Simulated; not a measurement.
# HgS4Cd, PBE: a self-consistent calculation at fixed positions

Program: an electronic-structure code (development build), plane waves with its own PAW datasets. The cell is strained, with displaced atoms. It was generated, and needn't be a real material.

## Input

Lengths are in Å, energies in eV and positions fractional. Keys for the starting density, mixing and convergence are left out.

```yaml
crystal:
  lattice:
    - [-0.000741, 0.001769, 4.295763]
    - [5.714413, -5.705399, 2.144554]
    - [5.698196, 5.688441, -2.146519]
  atoms:
    - { symbol: Hg, position: [0.99418, 0.003525, 0.995201] }
    - { symbol: S, position: [0.420068, 0.013685, 0.281578] }
    - { symbol: S, position: [0.559903, 0.281308, 0.985115] }
    - { symbol: S, position: [0.152303, 0.987952, 0.720746] }
    - { symbol: S, position: [0.836922, 0.722516, 0.012545] }
    - { symbol: Cd, position: [0.743678, 0.49401, 0.499555] }
kpoints:
  mp_grid: { grid: [5, 3, 3], shift: [0.0, 0.5, 0.5] }
magnetization:
  spin_polarized: false
scf:
  occupations: { method: fermi_dirac }
  lower_state_search: "off"
hamiltonian:
  pseudopotentials: { kind: paw }
  xc: pbe
basis:
  ecutwfc: 420
```

## Result

- Free energy: -25667.7253 eV per cell, -4277.9542 eV per atom (its zero depends on the PAW datasets)
- Energy extrapolated to zero smearing: -25667.4237 eV per cell
- Valence electrons: 64
- k-points at the start of the run: 23
- Spin: not polarised

Electrons near each atom are the smooth valence density's integral over a sphere (radii in Å: Hg 1.40, S 1.32, Cd 1.40). The spheres may overlap, only waves up to 11 Å⁻¹ are summed, and the values aren't ionic charges.

| Atom | Electrons |
|---|---|
| Hg 1 | 18.50 |
| S 2 | 4.84 |
| S 3 | 4.85 |
| S 4 | 4.87 |
| S 5 | 4.83 |
| Cd 6 | 18.47 |

Long-wave Fourier components of the smooth valence density, as its integral over the cell times exp(-iG·r), in electrons:

| h k l | d, Å | Re | Im |
|---|---|---|---|
| 0 1 0 | 8.076 | 8.61 | -1.14 |
| 0 0 1 | 8.052 | 8.52 | 0.60 |
| 0 1 1 | 5.706 | 31.2 | 0.87 |
| 0 1 -1 | 5.698 | 31.0 | -0.24 |
| 0 2 0 | 4.038 | 31.1 | 0.61 |
| 0 0 2 | 4.026 | 31.1 | 1.21 |
| 1 0 -1 | 4.021 | 13.0 | -15.0 |
| 1 0 0 | 4.021 | 11.8 | 15.9 |
| 1 1 0 | 4.020 | 13.8 | -15.3 |
| 1 1 -1 | 4.019 | 11.5 | 14.6 |
| 0 2 1 | 3.612 | -9.33 | -1.22 |
| 0 2 -1 | 3.607 | -6.91 | -1.96 |
| 0 1 2 | 3.605 | -6.78 | 0.01 |
| 0 1 -2 | 3.601 | -9.39 | -1.64 |

This state isn't known to be the ground state.
